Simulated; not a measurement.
# FeCo3N, HSE06: a self-consistent calculation at fixed positions

Program: an electronic-structure code (development build), plane waves with its own PAW datasets. The cell is a known structure type with other elements put in, at an estimated volume. It was generated, and needn't be a real material.

## Input

Lengths are in Å, energies in eV and positions fractional. Keys for the starting density, mixing and convergence are left out.

```yaml
crystal:
  lattice:
    - [3.553054, 0.0, 0.0]
    - [0.0, 3.553054, 0.0]
    - [0.0, 0.0, 3.553054]
  atoms:
    - { symbol: Fe, position: [0.0, 0.0, 0.0], spin: 4.0 }
    - { symbol: Co, position: [0.0, 0.5, 0.5], spin: 3.0 }
    - { symbol: Co, position: [0.5, 0.0, 0.5], spin: 3.0 }
    - { symbol: Co, position: [0.5, 0.5, 0.0], spin: 3.0 }
    - { symbol: "N", position: [0.5, 0.5, 0.5], spin: 0.0 }
kpoints:
  mp_grid: { grid: [5, 5, 5], shift: [0, 0, 0] }
magnetization:
  spin_polarized: true
scf:
  occupations: { method: gaussian, width: 0.1117 }
hamiltonian:
  pseudopotentials: { kind: paw }
  xc: hse06
basis:
  ecutwfc: 420
```

## Result

- Free energy: -20234.5536 eV per cell, -4046.9107 eV per atom (its zero depends on the PAW datasets)
- Energy extrapolated to zero smearing: -20234.5532 eV per cell
- Valence electrons: 72
- k-points at the start of the run: 10
- Spin: collinear
- Total spin moment of the cell: about 8.0 μB

Electrons near each atom are the smooth valence density's integral over a sphere (radii in Å: Fe 1.40, Co 1.39, N 1.02). The spheres may overlap, only waves up to 11 Å⁻¹ are summed, and the values aren't ionic charges. The spin moments are the program's own, from other spheres that don't overlap.

| Atom | Electrons | Spin moment, μB |
|---|---|---|
| Fe 1 | 15.78 | 3.47 |
| Co 2 | 18.23 | 1.53 |
| Co 3 | 18.23 | 1.53 |
| Co 4 | 18.23 | 1.53 |
| N 5 | 5.77 | 0.20 |

Long-wave Fourier components of the smooth valence density, as its integral over the cell times exp(-iG·r), in electrons:

| h k l | d, Å | Re | Im |
|---|---|---|---|
| 0 0 1 | 3.553 | -4.93 | 0.00 |
| 0 1 0 | 3.553 | -4.93 | 0.00 |
| 1 0 0 | 3.553 | -4.93 | 0.00 |
| 0 1 1 | 2.512 | 1.44 | 0.00 |
| 0 1 -1 | 2.512 | 1.44 | 0.00 |
| 1 0 1 | 2.512 | 1.44 | 0.00 |
| 1 0 -1 | 2.512 | 1.44 | 0.00 |
| 1 1 0 | 2.512 | 1.44 | 0.00 |
| 1 -1 0 | 2.512 | 1.44 | 0.00 |
| 1 1 1 | 2.051 | 35.7 | 0.00 |
| 1 1 -1 | 2.051 | 35.7 | 0.00 |
| 1 -1 1 | 2.051 | 35.7 | 0.00 |
| 1 -1 -1 | 2.051 | 35.7 | 0.00 |
| 0 0 2 | 1.776 | 34.8 | 0.00 |

This state isn't known to be the ground state. A hybrid can settle in a wrong state on a partly filled d or f shell, so these values are doubtful.
